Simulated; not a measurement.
# HoAu2, LDA with spin-orbit coupling: a self-consistent calculation at fixed positions

Program: an electronic-structure code (development build), plane waves with its own PAW datasets. The cell is a known structure type with other elements put in, at an estimated volume. It was generated, and needn't be a real material.

## Input

Lengths are in Å, energies in eV and positions fractional. Keys for the starting density, mixing and convergence are left out.

```yaml
crystal:
  lattice:
    - [2.29624303, 3.97720979, 0.0]
    - [-2.29624303, 3.97720979, 0.0]
    - [0.0, 0.0, 3.29612631]
  atoms:
    - { symbol: Ho, position: [0.0, 0.0, 0.0], spin: 4, spin_axis: [0.08887, -0.6861, -0.72206] }
    - { symbol: Au, position: [0.3333, 0.3334, 0.5] }
    - { symbol: Au, position: [0.6666, 0.6667, 0.5] }
kpoints:
  mp_grid: { grid: [5, 5, 6], shift: [0.0, 0.0, 0.5] }
magnetization:
  noncollinear: true
  spin_orbit: true
scf:
  occupations: { method: fermi_dirac }
hamiltonian:
  pseudopotentials: { kind: paw_fr }
  xc: lda
basis:
  ecutwfc: 420
```

## Result

- Free energy: -36916.5488 eV per cell, -12305.5163 eV per atom (its zero depends on the PAW datasets)
- Energy extrapolated to zero smearing: -36916.4268 eV per cell
- Valence electrons: 59
- k-points at the start of the run: 150
- Spin: spinor wavefunctions
- Total spin moment of the cell: about (0.1, -1.2, -3.2) μB

Electrons near each atom are the smooth valence density's integral over a sphere (radii in Å: Ho 1.40, Au 1.40). The spheres may overlap, only waves up to 11 Å⁻¹ are summed, and the values aren't ionic charges. The spin moments are the program's own, under a smooth weight round each atom that overlaps its neighbours', so an atom can show some of a neighbour's spin and they needn't add up to the total.

| Atom | Electrons | Spin moment (x, y, z), μB |
|---|---|---|
| Ho 1 | 18.90 | 0.14, -1.16, -3.10 |
| Au 2 | 18.03 | 0.00, 0.00, 0.00 |
| Au 3 | 18.03 | 0.00, 0.00, 0.00 |

Long-wave Fourier components of the smooth valence density, as the integral over the cell of the density times exp(-iG·r), in electrons:

| h k l | d, Å | Re | Im |
|---|---|---|---|
| 1 1 0 | 3.977 | 1.59 | 0.00 |
| 0 1 0 | 3.977 | 1.59 | 0.00 |
| 1 0 0 | 3.977 | 1.59 | 0.00 |
| 0 0 1 | 3.296 | -10.9 | 0.00 |
| 1 1 1 | 2.538 | 21.7 | 0.00 |
| 1 1 -1 | 2.538 | 21.7 | 0.00 |
| 0 1 1 | 2.538 | 21.7 | 0.00 |
| 0 1 -1 | 2.538 | 21.7 | 0.00 |
| 1 0 1 | 2.538 | 21.7 | 0.00 |
| 1 0 -1 | 2.538 | 21.7 | 0.00 |
| 1 2 0 | 2.296 | 28.1 | -0.01 |
| 2 1 0 | 2.296 | 28.1 | 0.01 |
| 1 -1 0 | 2.296 | 28.1 | 0.01 |
| 2 2 0 | 1.989 | 2.31 | 0.00 |

This state isn't known to be the ground state. An open f shell has many self-consistent states, and a run often ends in a higher one.
